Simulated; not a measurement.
# Ru4As8, a composed functional: a self-consistent calculation at fixed positions

Program: an electronic-structure code (development build), plane waves with its own PAW datasets. The cell is a crystal's, with a point defect. It was generated, and needn't be a real material.

## Input

Lengths are in Å, energies in eV and positions fractional. Keys for the starting density, mixing and convergence are left out.

```yaml
crystal:
  lattice:
    - [5.969292, 0.014142, 0.045615]
    - [0.014142, 5.94047, 0.008978]
    - [0.045615, 0.008978, 5.964012]
  atoms:
    - { symbol: Ru, position: [0.981986, 0.977092, 0.004168] }
    - { symbol: Ru, position: [0.513404, 0.999149, 0.491641] }
    - { symbol: Ru, position: [0.476132, 0.505774, 0.999025] }
    - { symbol: As, position: [0.015332, 0.501248, 0.486503] }
    - { symbol: As, position: [0.394346, 0.393695, 0.374168] }
    - { symbol: As, position: [0.115518, 0.606809, 0.891918] }
    - { symbol: As, position: [0.867452, 0.123129, 0.638126] }
    - { symbol: As, position: [0.611505, 0.877912, 0.117217] }
    - { symbol: As, position: [0.594561, 0.619578, 0.595183] }
    - { symbol: As, position: [0.891084, 0.401805, 0.113535] }
    - { symbol: Ru, position: [0.124727, 0.866272, 0.383429] }
    - { symbol: As, position: [0.390452, 0.120608, 0.873784] }
kpoints:
  mp_grid: { grid: [3, 3, 3], shift: [0.0, 0.0, 0.0] }
magnetization:
  spin_polarized: false
scf:
  occupations: { method: fermi_dirac }
  lower_state_search: "off"
hamiltonian:
  pseudopotentials: { kind: paw }
  xc: { exchange: b88, correlation: lda }
basis:
  ecutwfc: 420
```

## Result

- Free energy: -63002.0544 eV per cell, -5250.1712 eV per atom (its zero depends on the PAW datasets)
- Energy extrapolated to zero smearing: -63001.8834 eV per cell
- Valence electrons: 184
- k-points at the start of the run: 14
- Spin: not polarised

Electrons near each atom are the smooth valence density's integral over a sphere (radii in Å: Ru 1.40, As 1.40). The spheres may overlap, only waves up to 11 Å⁻¹ are summed, and the values aren't ionic charges.

| Atom | Electrons |
|---|---|
| Ru 1 | 15.38 |
| Ru 2 | 15.51 |
| Ru 3 | 15.50 |
| As 4 | 14.49 |
| As 5 | 14.50 |
| As 6 | 14.55 |
| As 7 | 14.23 |
| As 8 | 14.42 |
| As 9 | 14.39 |
| As 10 | 14.32 |
| Ru 11 | 15.15 |
| As 12 | 14.21 |

Long-wave Fourier components of the smooth valence density, as its integral over the cell times exp(-iG·r), in electrons:

| h k l | d, Å | Re | Im |
|---|---|---|---|
| 1 0 0 | 5.969 | -3.57 | -1.62 |
| 0 0 1 | 5.963 | 1.08 | -3.05 |
| 0 1 0 | 5.940 | -2.84 | 5.26 |
| 1 0 1 | 4.251 | 3.30 | -0.26 |
| 1 1 0 | 4.220 | 0.43 | 8.43 |
| 0 1 1 | 4.215 | 4.39 | 3.81 |
| 0 1 -1 | 4.202 | -5.28 | -3.67 |
| 1 -1 0 | 4.201 | -3.64 | 5.54 |
| 1 0 -1 | 4.187 | 5.25 | 0.08 |
| 1 1 1 | 3.466 | 3.72 | 5.06 |
| 1 -1 1 | 3.448 | 6.52 | -0.51 |
| 1 1 -1 | 3.424 | 5.56 | 0.70 |
| 1 -1 -1 | 3.420 | 10.9 | -0.01 |
| 2 0 0 | 2.984 | 50.3 | 2.07 |

This state isn't known to be the ground state.
